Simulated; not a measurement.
# Fe2O2Cl2, PBE +U: a self-consistent calculation at fixed positions

Program: an electronic-structure code (development build), plane waves with its own PAW datasets. The cell matches entry 9009191 of the Crystallography Open Database, at 0.990 times its volume per atom.

## Input

Lengths are in Å, energies in eV and positions fractional. Keys for the starting density, mixing and convergence are left out.

```yaml
crystal:
  lattice:
    - [3.73711759, 0.0, 0.0]
    - [0.0, 3.28866348, 0.0]
    - [0.0, 0.0, 7.62371989]
  atoms:
    - { symbol: Fe, position: [0.0, 0.5, 0.097], spin: 4.0 }
    - { symbol: Fe, position: [0.5, 0.0, 0.903], spin: -4.0 }
    - { symbol: O, position: [0.0, 0.0, 0.917] }
    - { symbol: O, position: [0.5, 0.5, 0.083] }
    - { symbol: Cl, position: [0.0, 0.0, 0.305] }
    - { symbol: Cl, position: [0.5, 0.5, 0.695] }
kpoints:
  mp_grid: { grid: [5, 6, 3], shift: [0.0, 0.5, 0.0] }
magnetization:
  spin_polarized: true
scf:
  occupations: { method: methfessel_paxton, width: 0.0729 }
hamiltonian:
  pseudopotentials: { kind: paw }
  xc: pbe
  hubbard:
    projectors: all-electron-ortho-atomic
    sites: [{ species: Fe, l: d, u_eff: 5.09 }]
total_charge: 1
basis:
  ecutwfc: 420
```

## Result

- Free energy: -12256.6001 eV per cell, -2042.7667 eV per atom (its zero depends on the PAW datasets)
- Energy extrapolated to zero smearing: -12256.5997 eV per cell
- Valence electrons: 57
- k-points at the start of the run: 18
- Spin: collinear
- Total spin moment of the cell: about 0.0 μB

Electrons near each atom are the smooth valence density's integral over a sphere (radii in Å: Fe 1.40, O 0.95, Cl 1.28). The spheres may overlap, only waves up to 11 Å⁻¹ are summed, and the values aren't ionic charges. The spin moments are the program's own, from other spheres that don't overlap.

| Atom | Electrons | Spin moment, μB |
|---|---|---|
| Fe 1 | 15.92 | 3.61 |
| Fe 2 | 15.92 | -3.61 |
| O 3 | 5.71 | 0.02 |
| O 4 | 5.71 | -0.02 |
| Cl 5 | 6.14 | 0.15 |
| Cl 6 | 6.14 | -0.15 |

Long-wave Fourier components of the smooth valence density, as its integral over the cell times exp(-iG·r), in electrons:

| h k l | d, Å | Re | Im |
|---|---|---|---|
| 0 0 1 | 7.624 | 29.9 | 0.00 |
| 0 0 2 | 3.812 | 6.53 | 0.00 |
| 1 0 1 | 3.356 | 0.00 | -16.1 |
| 1 0 -1 | 3.356 | 0.00 | 16.1 |
| 0 1 1 | 3.020 | 0.00 | 10.5 |
| 0 1 -1 | 3.020 | 0.00 | -10.5 |
| 1 0 2 | 2.669 | 0.00 | -9.05 |
| 1 0 -2 | 2.669 | 0.00 | 9.05 |
| 0 0 3 | 2.541 | -0.73 | 0.00 |
| 0 1 2 | 2.490 | 0.00 | 28.4 |
| 0 1 -2 | 2.490 | 0.00 | -28.4 |
| 1 1 0 | 2.469 | -7.09 | 0.00 |
| 1 -1 0 | 2.469 | -7.09 | 0.00 |
| 1 1 1 | 2.349 | -10.7 | 0.00 |

This state isn't known to be the ground state.
